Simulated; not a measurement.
# Al4Cu2Mg2, PBE: a self-consistent calculation at fixed positions

Program: an electronic-structure code (development build), plane waves with its own PAW datasets. The cell is disordered. It was generated, and needn't be a real material.

## Input

Lengths are in Å, energies in eV and positions fractional. Keys for the starting density, mixing and convergence are left out.

```yaml
crystal:
  lattice:
    - [5.368107, -0.945504, 0.651621]
    - [0.101644, 5.187518, 0.6037]
    - [0.109011, 0.408206, 5.066526]
  atoms:
    - { symbol: Al, position: [0.360925, 0.114855, 0.721873] }
    - { symbol: Al, position: [0.711336, 0.988625, 0.425623] }
    - { symbol: Al, position: [0.193966, 0.867049, 0.20485] }
    - { symbol: Al, position: [0.133184, 0.297672, 0.342174] }
    - { symbol: Cu, position: [0.738767, 0.486554, 0.501509] }
    - { symbol: Cu, position: [0.86278, 0.142122, 0.904835] }
    - { symbol: Mg, position: [0.562761, 0.521461, 0.018553] }
    - { symbol: Mg, position: [0.181975, 0.610928, 0.714168] }
kpoints:
  mp_grid: { grid: [4, 4, 4], shift: [0.0, 0.5, 0.0] }
magnetization:
  spin_polarized: false
scf:
  occupations: { method: fermi_dirac }
  lower_state_search: "off"
hamiltonian:
  pseudopotentials: { kind: paw }
  xc: pbe
basis:
  ecutwfc: 420
```

## Result

- Free energy: -19246.8568 eV per cell, -2405.8571 eV per atom (its zero depends on the PAW datasets)
- Energy extrapolated to zero smearing: -19246.8089 eV per cell
- Valence electrons: 70
- k-points at the start of the run: 32
- Spin: not polarised

Electrons near each atom are the smooth valence density's integral over a sphere (radii in Å: Al 1.40, Cu 1.40, Mg 1.40). The spheres may overlap, only waves up to 11 Å⁻¹ are summed, and the values aren't ionic charges.

| Atom | Electrons |
|---|---|
| Al 1 | 2.25 |
| Al 2 | 2.11 |
| Al 3 | 2.08 |
| Al 4 | 2.25 |
| Cu 5 | 18.55 |
| Cu 6 | 18.40 |
| Mg 7 | 8.96 |
| Mg 8 | 9.07 |

Long-wave Fourier components of the smooth valence density, as the integral over the cell of the density times exp(-iG·r), in electrons:

| h k l | d, Å | Re | Im |
|---|---|---|---|
| 1 0 0 | 5.369 | 5.87 | 23.2 |
| 0 1 0 | 5.051 | -17.7 | -9.57 |
| 0 0 1 | 4.924 | 1.32 | 15.0 |
| 1 -1 0 | 4.031 | -2.81 | 1.07 |
| 0 1 1 | 3.983 | 20.2 | -7.81 |
| 1 0 1 | 3.951 | 1.83 | 6.29 |
| 1 1 0 | 3.405 | 25.2 | -12.2 |
| 1 0 -1 | 3.375 | 1.82 | -10.0 |
| 1 -1 -1 | 3.207 | 16.8 | 32.4 |
| 0 1 -1 | 3.197 | 13.8 | -8.43 |
| 1 1 1 | 3.191 | 9.75 | 17.7 |
| 1 -1 1 | 3.038 | -4.38 | 14.7 |
| 2 0 0 | 2.685 | -16.0 | 1.60 |
| 2 -1 0 | 2.554 | -3.56 | 18.1 |

This state isn't known to be the ground state.
